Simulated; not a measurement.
# Sn2ZnNa6, PBE: a self-consistent calculation at fixed positions

Program: an electronic-structure code (development build), plane waves with its own PAW datasets. The cell is strained, with displaced atoms. It was generated, and needn't be a real material.

## Input

Lengths are in Å, energies in eV and positions fractional. Keys for the starting density, mixing and convergence are left out.

```yaml
crystal:
  lattice:
    - [-0.007103, 5.570156, -0.030671]
    - [5.166642, -2.791616, 0.003013]
    - [1.362707, 0.04999, -9.429277]
  atoms:
    - { symbol: Sn, position: [0.138693, 0.287367, 0.750128] }
    - { symbol: Sn, position: [0.857557, 0.701705, 0.248324] }
    - { symbol: Zn, position: [0.995268, 0.002649, 0.999789] }
    - { symbol: Na, position: [0.480346, 0.945524, 0.723917] }
    - { symbol: Na, position: [0.527744, 0.060086, 0.276198] }
    - { symbol: Na, position: [0.288876, 0.577121, 0.072057] }
    - { symbol: Na, position: [0.712416, 0.422835, 0.933327] }
    - { symbol: Na, position: [0.165255, 0.341409, 0.406473] }
    - { symbol: Na, position: [0.826281, 0.65572, 0.591274] }
kpoints:
  mp_grid: { grid: [4, 4, 2], shift: [0.0, 0.5, 0.0] }
magnetization:
  spin_polarized: false
scf:
  occupations: { method: fermi_dirac }
  lower_state_search: "off"
hamiltonian:
  pseudopotentials: { kind: paw }
  xc: pbe
basis:
  ecutwfc: 420
```

## Result

- Free energy: -24287.4580 eV per cell, -2698.6064 eV per atom (its zero depends on the PAW datasets)
- Energy extrapolated to zero smearing: -24287.4325 eV per cell
- Valence electrons: 94
- k-points at the start of the run: 16
- Spin: not polarised

Electrons near each atom are the smooth valence density's integral over a sphere (radii in Å: Sn 1.40, Zn 1.40, Na 1.40). The spheres may overlap, only waves up to 11 Å⁻¹ are summed, and the values aren't ionic charges.

| Atom | Electrons |
|---|---|
| Sn 1 | 12.24 |
| Sn 2 | 12.24 |
| Zn 3 | 11.13 |
| Na 4 | 8.23 |
| Na 5 | 8.23 |
| Na 6 | 8.25 |
| Na 7 | 8.25 |
| Na 8 | 8.21 |
| Na 9 | 8.21 |

Long-wave Fourier components of the smooth valence density, as its integral over the cell times exp(-iG·r), in electrons:

| h k l | d, Å | Re | Im |
|---|---|---|---|
| 0 0 1 | 9.426 | 10.1 | -0.35 |
| 0 1 0 | 5.108 | -3.53 | -0.71 |
| 1 -1 0 | 4.899 | 11.6 | 0.44 |
| 1 0 0 | 4.882 | 13.1 | 1.08 |
| 0 1 1 | 4.793 | 14.7 | 0.98 |
| 0 0 2 | 4.713 | -10.6 | -0.43 |
| 1 0 1 | 4.482 | 8.54 | 0.22 |
| 1 -1 -1 | 4.458 | 10.4 | -0.33 |
| 1 -1 1 | 4.244 | -3.63 | 0.75 |
| 0 1 -1 | 4.240 | -8.73 | -1.06 |
| 1 0 -1 | 4.201 | -2.00 | 0.22 |
| 0 1 2 | 3.746 | 8.32 | 0.59 |
| 1 0 2 | 3.533 | 11.5 | 0.77 |
| 1 -1 -2 | 3.503 | 12.2 | 0.32 |

This state isn't known to be the ground state.
